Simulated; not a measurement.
# C4O4, PBE: a self-consistent calculation at fixed positions

Program: an electronic-structure code (development build), plane waves with its own PAW datasets. The cell is strained, with displaced atoms. It was generated, and needn't be a real material.

## Input

Lengths are in Å, energies in eV and positions fractional. Keys for the starting density, mixing and convergence are left out.

```yaml
crystal:
  lattice:
    - [5.73593352, -0.01119492, -0.00762942]
    - [-0.01119492, 5.81462006, 0.02803594]
    - [-0.00762942, 0.02803594, 5.74821465]
  atoms:
    - { symbol: C, position: [0.95442956, 0.96042375, 0.96241329] }
    - { symbol: C, position: [0.53896905, 0.04048944, 0.4599685] }
    - { symbol: C, position: [0.46636425, 0.54776857, 0.04143154] }
    - { symbol: C, position: [0.03889097, 0.45284601, 0.54222922] }
    - { symbol: O, position: [0.07468792, 0.07098064, 0.06460398] }
    - { symbol: O, position: [0.42787385, 0.93447197, 0.56820108] }
    - { symbol: O, position: [0.56715196, 0.42664027, 0.9416914] }
    - { symbol: O, position: [0.93001484, 0.56582072, 0.43453322] }
kpoints:
  mp_grid: { grid: [3, 3, 3], shift: [0.5, 0.5, 0.5] }
magnetization:
  spin_polarized: false
scf:
  occupations: { method: fermi_dirac, width: 0.0114 }
  lower_state_search: "off"
hamiltonian:
  pseudopotentials: { kind: paw }
  xc: pbe
basis:
  ecutwfc: 420
```

## Result

- Free energy: -3266.0208 eV per cell, -408.2526 eV per atom (its zero depends on the PAW datasets)
- Energy extrapolated to zero smearing: -3266.0208 eV per cell
- Valence electrons: 40
- k-points at the start of the run: 14
- Spin: not polarised

Electrons near each atom are the smooth valence density's integral over a sphere (radii in Å: C 1.06, O 0.95). The spheres may overlap, only waves up to 11 Å⁻¹ are summed, and the values aren't ionic charges.

| Atom | Electrons |
|---|---|
| C 1 | 4.85 |
| C 2 | 5.04 |
| C 3 | 5.02 |
| C 4 | 4.95 |
| O 5 | 6.03 |
| O 6 | 6.10 |
| O 7 | 6.09 |
| O 8 | 6.06 |

Long-wave Fourier components of the smooth valence density, as its integral over the cell times exp(-iG·r), in electrons:

| h k l | d, Å | Re | Im |
|---|---|---|---|
| 0 1 0 | 5.814 | 0.14 | -0.41 |
| 0 0 1 | 5.748 | 0.17 | -0.16 |
| 1 0 0 | 5.736 | -0.17 | -0.05 |
| 0 1 1 | 4.108 | 0.02 | -4.32 |
| 1 -1 0 | 4.091 | -0.08 | -4.89 |
| 1 1 0 | 4.075 | -0.27 | -5.19 |
| 0 1 -1 | 4.068 | -0.03 | -4.89 |
| 1 0 -1 | 4.066 | -0.42 | 4.25 |
| 1 0 1 | 4.055 | -0.11 | -4.11 |
| 1 -1 -1 | 3.347 | 22.7 | 1.25 |
| 1 1 1 | 3.332 | 22.3 | 0.85 |
| 1 -1 1 | 3.320 | 22.3 | -1.24 |
| 1 1 -1 | 3.317 | 22.4 | -0.67 |
| 0 2 0 | 2.907 | 17.9 | 0.03 |

This state isn't known to be the ground state.
